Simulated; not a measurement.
# S8Ni2Zr2, PBE +U: a self-consistent calculation at fixed positions

Program: an electronic-structure code (development build), plane waves with its own PAW datasets. The cell is a known structure type with other elements put in, at an estimated volume. It was generated, and needn't be a real material.

## Input

Lengths are in Å, energies in eV and positions fractional. Keys for the starting density, mixing and convergence are left out.

```yaml
crystal:
  lattice:
    - [5.74876284, 0.0, 5.84300488]
    - [0.0, 3.45773919, 0.0]
    - [5.74876284, 0.0, -5.84300488]
  atoms:
    - { symbol: S, position: [0.29, 0.0, 0.96] }
    - { symbol: S, position: [0.79, 0.0, 0.46] }
    - { symbol: S, position: [0.21, 0.0, 0.54] }
    - { symbol: S, position: [0.71, 0.0, 0.04] }
    - { symbol: Ni, position: [0.0, 0.0, 0.0] }
    - { symbol: Ni, position: [0.5, 0.0, 0.5] }
    - { symbol: S, position: [0.04, 0.5, 0.21] }
    - { symbol: S, position: [0.54, 0.5, 0.71] }
    - { symbol: S, position: [0.46, 0.5, 0.29] }
    - { symbol: S, position: [0.96, 0.5, 0.79] }
    - { symbol: Zr, position: [0.25, 0.5, 0.75] }
    - { symbol: Zr, position: [0.75, 0.5, 0.25] }
kpoints:
  mp_grid: { grid: [3, 5, 3], shift: [0.5, 0.5, 0.5] }
magnetization:
  spin_polarized: true
scf:
  occupations: { method: fermi_dirac }
hamiltonian:
  pseudopotentials: { kind: paw }
  xc: pbe
  hubbard:
    projectors: all-electron-atomic
    sites: [{ species: Ni, l: d, u_eff: 2.23 }]
basis:
  ecutwfc: 420
```

## Result

- Free energy: -27269.0092 eV per cell, -2272.4174 eV per atom (its zero depends on the PAW datasets)
- Energy extrapolated to zero smearing: -27268.9051 eV per cell
- Valence electrons: 108
- k-points at the start of the run: 15
- Spin: collinear
- Total spin moment of the cell: about 0.5 μB

Electrons near each atom are the smooth valence density's integral over a sphere (radii in Å: S 1.32, Ni 1.38, Zr 1.40). The spheres may overlap, only waves up to 11 Å⁻¹ are summed, and the values aren't ionic charges. The spin moments are the program's own, from other spheres that don't overlap.

| Atom | Electrons | Spin moment, μB |
|---|---|---|
| S 1 | 5.38 | -0.01 |
| S 2 | 5.38 | -0.01 |
| S 3 | 5.38 | -0.01 |
| S 4 | 5.38 | -0.01 |
| Ni 5 | 17.54 | 0.31 |
| Ni 6 | 17.54 | 0.31 |
| S 7 | 5.25 | -0.01 |
| S 8 | 5.25 | -0.01 |
| S 9 | 5.25 | -0.01 |
| S 10 | 5.25 | -0.01 |
| Zr 11 | 10.40 | 0.01 |
| Zr 12 | 10.40 | 0.01 |

Long-wave Fourier components of the smooth valence density, as its integral over the cell times exp(-iG·r), in electrons:

| h k l | d, Å | Re | Im |
|---|---|---|---|
| 1 0 -1 | 5.843 | 13.7 | 0.00 |
| 1 0 1 | 5.749 | 51.9 | 0.00 |
| 0 0 2 | 4.098 | 14.7 | 0.00 |
| 2 0 0 | 4.098 | 14.4 | 0.00 |
| 0 1 0 | 3.458 | 15.0 | 0.00 |
| 1 1 -1 | 2.976 | 28.8 | 0.00 |
| 1 -1 -1 | 2.976 | 28.8 | 0.00 |
| 1 1 1 | 2.963 | 15.4 | 0.00 |
| 1 -1 1 | 2.963 | 15.4 | 0.00 |
| 2 0 -2 | 2.921 | 27.6 | 0.00 |
| 2 0 2 | 2.874 | 18.6 | 0.00 |
| 0 1 2 | 2.643 | 49.5 | 0.00 |
| 0 1 -2 | 2.643 | 49.5 | 0.00 |
| 2 1 0 | 2.643 | 21.1 | 0.00 |

This state isn't known to be the ground state.
